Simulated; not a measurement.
# La2Co2AlC, PBE: a self-consistent calculation at fixed positions

Program: an electronic-structure code (development build), plane waves with its own PAW datasets. The cell is strained, with displaced atoms. It was generated, and needn't be a real material.

## Input

Lengths are in Å, energies in eV and positions fractional. Keys for the starting density, mixing and convergence are left out.

```yaml
crystal:
  lattice:
    - [-2.186518, 3.014853, 4.599066]
    - [3.966194, -0.092638, -0.124924]
    - [2.051104, 3.033394, -4.673863]
  atoms:
    - { symbol: La, position: [0.189783, 0.686298, 0.799249] }
    - { symbol: La, position: [0.828335, 0.326274, 0.190674] }
    - { symbol: Co, position: [0.293378, 0.992282, 0.289718] }
    - { symbol: Co, position: [0.701559, 0.995937, 0.707637] }
    - { symbol: Al, position: [0.497097, 0.481726, 0.507947] }
    - { symbol: C, position: [0.993246, 0.981458, 0.002217] }
kpoints:
  mp_grid: { grid: [4, 5, 4], shift: [0.5, 0.0, 0.5] }
magnetization:
  spin_polarized: false
scf:
  occupations: { method: fermi_dirac }
  lower_state_search: "off"
hamiltonian:
  pseudopotentials: { kind: paw }
  xc: pbe
basis:
  ecutwfc: 420
```

## Result

- Free energy: -23542.7131 eV per cell, -3923.7855 eV per atom (its zero depends on the PAW datasets)
- Energy extrapolated to zero smearing: -23542.6461 eV per cell
- Valence electrons: 63
- k-points at the start of the run: 40
- Spin: not polarised

Electrons near each atom are the smooth valence density's integral over a sphere (radii in Å: La 1.40, Co 1.39, Al 1.40, C 1.06). The spheres may overlap, only waves up to 11 Å⁻¹ are summed, and the values aren't ionic charges.

| Atom | Electrons |
|---|---|
| La 1 | 8.30 |
| La 2 | 8.35 |
| Co 3 | 17.29 |
| Co 4 | 17.31 |
| Al 5 | 2.49 |
| C 6 | 4.05 |

Long-wave Fourier components of the smooth valence density, as its integral over the cell times exp(-iG·r), in electrons:

| h k l | d, Å | Re | Im |
|---|---|---|---|
| 0 0 1 | 5.102 | -1.19 | 0.14 |
| 1 0 0 | 4.978 | -0.85 | -0.38 |
| 1 0 -1 | 4.566 | 24.9 | 1.41 |
| 1 -1 -1 | 3.716 | 25.9 | -0.78 |
| 0 1 0 | 3.552 | 24.7 | 1.38 |
| 1 -1 0 | 3.384 | -14.2 | 0.05 |
| 0 1 1 | 3.242 | -12.2 | 0.10 |
| 1 0 1 | 3.021 | -10.6 | -0.69 |
| 2 -1 -1 | 2.770 | -0.31 | -0.48 |
| 1 0 -2 | 2.748 | -9.71 | 0.85 |
| 1 -1 -2 | 2.728 | 2.58 | -0.34 |
| 2 0 -1 | 2.690 | -11.7 | 0.88 |
| 0 1 -1 | 2.671 | 0.63 | -0.17 |
| 1 1 0 | 2.566 | -0.34 | -0.35 |

This state isn't known to be the ground state.
